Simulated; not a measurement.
# F2O2KAm, a composed functional: a self-consistent calculation at fixed positions

Program: an electronic-structure code (development build), plane waves with its own PAW datasets. The cell matches entry 4124620 of the Crystallography Open Database, at 1.015 times its volume per atom.

## Input

Lengths are in Å, energies in eV and positions fractional. Keys for the starting density, mixing and convergence are left out.

```yaml
crystal:
  lattice:
    - [1.318669, -4.028505, 0.0]
    - [0.0, 2.230073, -3.604792]
    - [5.494183, 4.028505, 0.0]
  atoms:
    - { symbol: F, position: [0.356, 0.644, 0.068], spin: 0.0 }
    - { symbol: F, position: [0.644, 0.356, 0.932], spin: 0.0 }
    - { symbol: O, position: [0.102, 0.898, 0.306], spin: 0.0 }
    - { symbol: O, position: [0.898, 0.102, 0.694], spin: 0.0 }
    - { symbol: K, position: [0.5, 0.5, 0.5], spin: 0.0 }
    - { symbol: Am, position: [0.0, 0.0, 0.0], spin: 6.0 }
kpoints:
  mp_grid: { grid: [3, 3, 2], shift: [0, 0, 0] }
magnetization:
  spin_polarized: true
scf:
  occupations: { method: methfessel_paxton, width: 0.0823 }
hamiltonian:
  pseudopotentials: { kind: paw }
  xc:
    exchange: pbe
    correlation: pbe
    exx: { coeff: 0.459, omega: 0.175 }
basis:
  ecutwfc: 420
```

## Result

The hybrid ran on the mesh above. Its free energy and density were then corrected to a 5×5×3 mesh, by adding the change that a PBE run showed between the two meshes.

- Free energy: -19905.5905 eV per cell, -3317.5984 eV per atom (its zero depends on the PAW datasets)
- Valence electrons: 52
- k-points at the start of the run: 8
- Spin: collinear
- Total spin moment of the cell: about 4.0 μB

Electrons near each atom are the smooth valence density's integral over a sphere (radii in Å: F 0.96, O 0.95, K 1.40, Am 1.40). The spheres may overlap, only waves up to 11 Å⁻¹ are summed, and the values aren't ionic charges. The spin moments are the program's own, from other spheres that don't overlap.

| Atom | Electrons | Spin moment, μB |
|---|---|---|
| F 1 | 6.79 | 0.01 |
| F 2 | 6.79 | 0.01 |
| O 3 | 5.68 | -0.47 |
| O 4 | 5.68 | -0.47 |
| K 5 | 7.86 | 0.00 |
| Am 6 | 14.56 | 4.10 |

Long-wave Fourier components of the smooth valence density, as the integral over the cell of the density times exp(-iG·r), in electrons:

| h k l | d, Å | Re | Im |
|---|---|---|---|
| 0 0 1 | 6.358 | 14.6 | 0.00 |
| 1 0 0 | 3.605 | 4.75 | 0.00 |
| 1 -1 -1 | 3.605 | 4.75 | 0.00 |
| 0 1 0 | 3.605 | 4.75 | 0.00 |
| 1 0 -1 | 3.426 | 15.3 | 0.00 |
| 1 -1 0 | 3.426 | 15.3 | 0.00 |
| 0 1 1 | 3.426 | 15.3 | 0.00 |
| 0 0 2 | 3.179 | 14.5 | 0.00 |
| 0 1 -1 | 2.909 | -4.04 | 0.00 |
| 1 0 1 | 2.909 | -4.04 | 0.00 |
| 1 -1 -2 | 2.909 | -4.04 | 0.00 |
| 1 0 -2 | 2.645 | -3.49 | 0.00 |
| 1 -1 1 | 2.645 | -3.49 | 0.00 |
| 0 1 2 | 2.645 | -3.49 | 0.00 |

This state isn't known to be the ground state. The atoms' spin moments are those before the correction to the finer mesh. An open f shell has many self-consistent states, and a run often ends in a higher one.
